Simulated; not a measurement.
# Sn6Gd2, PBE: a self-consistent calculation at fixed positions

Program: an electronic-structure code (development build), plane waves with its own PAW datasets. The cell is strained, with displaced atoms. It was generated, and needn't be a real material.

## Input

Lengths are in Å, energies in eV and positions fractional. Keys for the starting density, mixing and convergence are left out.

```yaml
crystal:
  lattice:
    - [9.436827, 0.002684, -0.009142]
    - [0.001342, 4.694013, 0.002225]
    - [-0.004571, 0.002225, 4.715243]
  atoms:
    - { symbol: Sn, position: [0.994644, 0.359571, 0.475097] }
    - { symbol: Sn, position: [0.491927, 0.511517, 0.487754] }
    - { symbol: Sn, position: [0.25738, 0.009325, 0.465262] }
    - { symbol: Sn, position: [0.732945, 0.077972, 0.45378] }
    - { symbol: Sn, position: [0.241355, 0.548128, 0.050236] }
    - { symbol: Sn, position: [0.768091, 0.471594, 0.031258] }
    - { symbol: Gd, position: [0.996346, 0.054012, 0.006734] }
    - { symbol: Gd, position: [0.500488, 0.098722, 0.007685] }
kpoints:
  mp_grid: { grid: [2, 4, 4], shift: [0.5, 0.0, 0.5] }
magnetization:
  spin_polarized: true
scf:
  occupations: { method: fermi_dirac }
hamiltonian:
  pseudopotentials: { kind: paw }
  xc: pbe
basis:
  ecutwfc: 420
```

## Result

- Free energy: -54810.5131 eV per cell, -6851.3141 eV per atom (its zero depends on the PAW datasets)
- Energy extrapolated to zero smearing: -54810.4289 eV per cell
- Valence electrons: 120
- k-points at the start of the run: 16
- Spin: collinear
- Total spin moment of the cell: about 0.1 μB

Electrons near each atom are the smooth valence density's integral over a sphere (radii in Å: Sn 1.40, Gd 1.40). The spheres may overlap, only waves up to 11 Å⁻¹ are summed, and the values aren't ionic charges. The spin moments are the program's own, from other spheres that don't overlap.

| Atom | Electrons | Spin moment, μB |
|---|---|---|
| Sn 1 | 12.49 | 0.00 |
| Sn 2 | 12.28 | 0.02 |
| Sn 3 | 12.29 | 0.00 |
| Sn 4 | 12.38 | 0.00 |
| Sn 5 | 12.25 | 0.00 |
| Sn 6 | 12.35 | 0.00 |
| Gd 7 | 15.94 | 6.83 |
| Gd 8 | 15.81 | -6.87 |

Long-wave Fourier components of the smooth valence density, as its integral over the cell times exp(-iG·r), in electrons:

| h k l | d, Å | Re | Im |
|---|---|---|---|
| 1 0 0 | 9.437 | 0.21 | 0.10 |
| 2 0 0 | 4.718 | 6.62 | 2.35 |
| 0 0 1 | 4.715 | 6.14 | -14.8 |
| 0 1 0 | 4.694 | 5.95 | -24.9 |
| 1 0 -1 | 4.221 | 3.75 | 1.74 |
| 1 0 1 | 4.215 | 2.86 | 0.32 |
| 1 1 0 | 4.204 | 11.8 | -5.84 |
| 1 -1 0 | 4.202 | -7.21 | 4.09 |
| 2 0 -1 | 3.338 | 5.16 | -4.66 |
| 2 0 1 | 3.332 | 4.96 | 6.70 |
| 2 1 0 | 3.329 | 6.11 | -15.9 |
| 0 1 1 | 3.328 | -1.02 | 1.93 |
| 2 -1 0 | 3.327 | 5.39 | 10.4 |
| 0 1 -1 | 3.325 | 3.68 | 0.42 |

This state isn't known to be the ground state.
